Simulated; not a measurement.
# FeO4, a composed functional: a self-consistent calculation at fixed positions

Program: an electronic-structure code (development build), plane waves with its own PAW datasets. The system is an isolated atom, molecule or cluster in a periodic box.

## Input

Lengths are in Å, energies in eV and positions fractional. Keys for the starting density, mixing and convergence are left out.

```yaml
crystal:
  lattice:
    - [11.715721, 0.0, 0.0]
    - [0.0, 11.627275, 0.0]
    - [0.0, 0.0, 11.88811]
  atoms:
    - { symbol: Fe, position: [0.499069324, 0.474738149, 0.489730864] }
    - { symbol: O, position: [0.618028229, 0.384877339, 0.424469589] }
    - { symbol: O, position: [0.381971771, 0.488949053, 0.376432814] }
    - { symbol: O, position: [0.543279191, 0.615122661, 0.530495481] }
    - { symbol: O, position: [0.436603613, 0.391579087, 0.623567186] }
kpoints:
  mp_grid: { grid: [1, 1, 1], shift: [0, 0, 0] }
magnetization:
  spin_polarized: false
scf:
  occupations: { method: fermi_dirac }
hamiltonian:
  pseudopotentials: { kind: paw }
  xc:
    exchange: pbe
    correlation: pbe
    exx: [{ coeff: 0.233, omega: 0.734 }, { coeff: 0.138 }]
basis:
  ecutwfc: 420
```

## Result

- Free energy: -6730.4776 eV per cell, -1346.0955 eV per atom (its zero depends on the PAW datasets)
- Valence electrons: 40
- k-points at the start of the run: 1
- Spin: not polarised

Electrons near each atom are the smooth valence density's integral over a sphere (radii in Å: Fe 1.40, O 0.95). The spheres may overlap, only waves up to 11 Å⁻¹ are summed, and the values aren't ionic charges.

| Atom | Electrons |
|---|---|
| Fe 1 | 16.05 |
| O 2 | 5.25 |
| O 3 | 5.24 |
| O 4 | 5.32 |
| O 5 | 5.21 |

Long-wave Fourier components of the smooth valence density, as its integral over the cell times exp(-iG·r), in electrons:

| h k l | d, Å | Re | Im |
|---|---|---|---|
| 0 0 1 | 11.888 | -34.8 | -2.57 |
| 1 0 0 | 11.716 | -35.2 | -0.81 |
| 0 1 0 | 11.627 | -34.4 | -6.58 |
| 1 0 1 | 8.345 | 31.2 | 0.57 |
| 1 0 -1 | 8.345 | 30.6 | -1.61 |
| 0 1 1 | 8.312 | 29.7 | 7.89 |
| 0 1 -1 | 8.312 | 30.4 | 1.89 |
| 1 1 0 | 8.253 | 30.3 | 6.80 |
| 1 -1 0 | 8.253 | 30.5 | -3.50 |
| 1 1 1 | 6.779 | -26.6 | -7.89 |
| 1 1 -1 | 6.779 | -27.3 | -0.33 |
| 1 -1 1 | 6.779 | -26.4 | 3.88 |
| 1 -1 -1 | 6.779 | -27.2 | 2.91 |
| 0 0 2 | 5.944 | 22.5 | 4.26 |

This state isn't known to be the ground state.
